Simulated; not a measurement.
# Cs2F6Ge, a composed functional: a self-consistent calculation at fixed positions

Program: an electronic-structure code (development build), plane waves with its own PAW datasets. The cell is a known structure type with other elements put in, at an estimated volume. It was generated, and needn't be a real material.

## Input

Lengths are in Å, energies in eV and positions fractional. Keys for the starting density, mixing and convergence are left out.

```yaml
crystal:
  lattice:
    - [5.854265, 0.0, 0.0]
    - [-2.927132, 5.069944, 0.0]
    - [0.0, 0.0, 4.818201]
  atoms:
    - { symbol: Cs, position: [0.3333, 0.6667, 0.695] }
    - { symbol: Cs, position: [0.6667, 0.3333, 0.305] }
    - { symbol: F, position: [0.144, 0.856, 0.213] }
    - { symbol: F, position: [0.144, 0.288, 0.213] }
    - { symbol: F, position: [0.712, 0.856, 0.213] }
    - { symbol: F, position: [0.856, 0.144, 0.787] }
    - { symbol: F, position: [0.288, 0.144, 0.787] }
    - { symbol: F, position: [0.856, 0.712, 0.787] }
    - { symbol: Ge, position: [0.0, 0.0, 0.0] }
kpoints:
  mp_grid: { grid: [2, 2, 2], shift: [0, 0, 0] }
magnetization:
  spin_polarized: false
scf:
  occupations: { method: fermi_dirac }
hamiltonian:
  pseudopotentials: { kind: paw }
  xc:
    exchange: pbe
    correlation: pbe
    exx: [{ coeff: 0.331, omega: 0.9 }, { coeff: 0.032 }]
basis:
  ecutwfc: 420
```

## Result

The hybrid ran on the mesh above. Its free energy and density were then corrected to a 4×4×4 mesh, by adding the change that a PBE run showed between the two meshes.

- Free energy: -20503.5561 eV per cell, -2278.1729 eV per atom (its zero depends on the PAW datasets)
- Valence electrons: 74
- k-points at the start of the run: 6
- Spin: not polarised

Electrons near each atom are the smooth valence density's integral over a sphere (radii in Å: Cs 1.40, F 0.96, Ge 1.40). The spheres may overlap, only waves up to 11 Å⁻¹ are summed, and the values aren't ionic charges.

| Atom | Electrons |
|---|---|
| Cs 1 | 6.74 |
| Cs 2 | 6.74 |
| F 3 | 6.81 |
| F 4 | 6.81 |
| F 5 | 6.81 |
| F 6 | 6.81 |
| F 7 | 6.81 |
| F 8 | 6.81 |
| Ge 9 | 15.61 |

Long-wave Fourier components of the smooth valence density, as the integral over the cell of the density times exp(-iG·r), in electrons:

| h k l | d, Å | Re | Im |
|---|---|---|---|
| 0 1 0 | 5.070 | 18.8 | 0.00 |
| 1 0 0 | 5.070 | 18.8 | 0.00 |
| 1 -1 0 | 5.070 | 18.8 | 0.00 |
| 0 0 1 | 4.818 | 16.5 | 0.00 |
| 0 1 1 | 3.493 | 14.6 | 0.00 |
| 0 1 -1 | 3.493 | 13.6 | 0.00 |
| 1 0 1 | 3.493 | 13.6 | 0.00 |
| 1 0 -1 | 3.493 | 14.6 | 0.00 |
| 1 -1 1 | 3.493 | 14.6 | 0.00 |
| 1 -1 -1 | 3.493 | 13.6 | 0.00 |
| 1 1 0 | 2.927 | 6.02 | 0.00 |
| 1 -2 0 | 2.927 | 6.02 | 0.00 |
| 2 -1 0 | 2.927 | 6.02 | 0.00 |
| 0 2 0 | 2.535 | -6.93 | 0.00 |

This state isn't known to be the ground state.
